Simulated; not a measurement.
# Cu4Si4Sr2, r2SCAN: a self-consistent calculation at fixed positions

Program: an electronic-structure code (development build), plane waves with its own PAW datasets. The cell is disordered. It was generated, and needn't be a real material.

## Input

Lengths are in Å, energies in eV and positions fractional. Keys for the starting density, mixing and convergence are left out.

```yaml
crystal:
  lattice:
    - [7.066404, 0.100772, -0.642585]
    - [-0.585397, 5.263029, -0.195495]
    - [0.566289, 1.150832, 5.069997]
  atoms:
    - { symbol: Cu, position: [0.654629, 0.624718, 0.646098] }
    - { symbol: Cu, position: [0.42086, 0.047451, 0.06232] }
    - { symbol: Cu, position: [0.504388, 0.525842, 0.117501] }
    - { symbol: Cu, position: [0.935283, 0.395492, 0.464815] }
    - { symbol: Si, position: [0.573564, 0.187281, 0.550154] }
    - { symbol: Si, position: [0.179366, 0.24946, 0.776401] }
    - { symbol: Si, position: [0.169664, 0.622198, 0.126018] }
    - { symbol: Si, position: [0.909345, 0.464101, 0.920468] }
    - { symbol: Sr, position: [0.872173, 0.943086, 0.187507] }
    - { symbol: Sr, position: [0.265063, 0.79283, 0.59243] }
kpoints:
  mp_grid: { grid: [3, 4, 4], shift: [0.0, 0.5, 0.5] }
magnetization:
  spin_polarized: false
scf:
  occupations: { method: fermi_dirac, width: 0.0675 }
  lower_state_search: "off"
hamiltonian:
  pseudopotentials: { kind: paw }
  xc: r2scan
basis:
  ecutwfc: 500
```

## Result

- Free energy: -36188.5151 eV per cell, -3618.8515 eV per atom (its zero depends on the PAW datasets)
- Energy extrapolated to zero smearing: -36188.4784 eV per cell
- Valence electrons: 112
- k-points at the start of the run: 24
- Spin: not polarised

Electrons near each atom are the smooth valence density's integral over a sphere (radii in Å: Cu 1.40, Si 1.40, Sr 1.40). The spheres may overlap, only waves up to 11 Å⁻¹ are summed, and the values aren't ionic charges.

| Atom | Electrons |
|---|---|
| Cu 1 | 18.49 |
| Cu 2 | 18.38 |
| Cu 3 | 18.36 |
| Cu 4 | 18.64 |
| Si 5 | 3.05 |
| Si 6 | 3.28 |
| Si 7 | 3.46 |
| Si 8 | 3.47 |
| Sr 9 | 8.14 |
| Sr 10 | 8.31 |

Long-wave Fourier components of the smooth valence density, as the integral over the cell of the density times exp(-iG·r), in electrons:

| h k l | d, Å | Re | Im |
|---|---|---|---|
| 1 0 0 | 7.060 | -19.7 | 8.99 |
| 0 1 0 | 5.196 | -21.0 | 5.23 |
| 0 0 1 | 5.149 | 0.18 | -8.16 |
| 1 -1 0 | 4.396 | 0.51 | -7.54 |
| 1 0 1 | 4.241 | -32.7 | -14.0 |
| 1 0 -1 | 4.083 | -23.4 | -17.8 |
| 0 1 1 | 4.024 | 10.6 | -7.43 |
| 1 1 0 | 4.002 | -5.14 | -31.3 |
| 1 -1 -1 | 3.565 | 9.00 | -11.2 |
| 2 0 0 | 3.530 | 23.2 | 13.2 |
| 1 1 1 | 3.430 | 15.3 | 13.1 |
| 0 1 -1 | 3.376 | 28.2 | 3.00 |
| 1 -1 1 | 3.158 | 14.4 | -4.84 |
| 2 -1 0 | 3.063 | -29.0 | 32.8 |

This state isn't known to be the ground state.
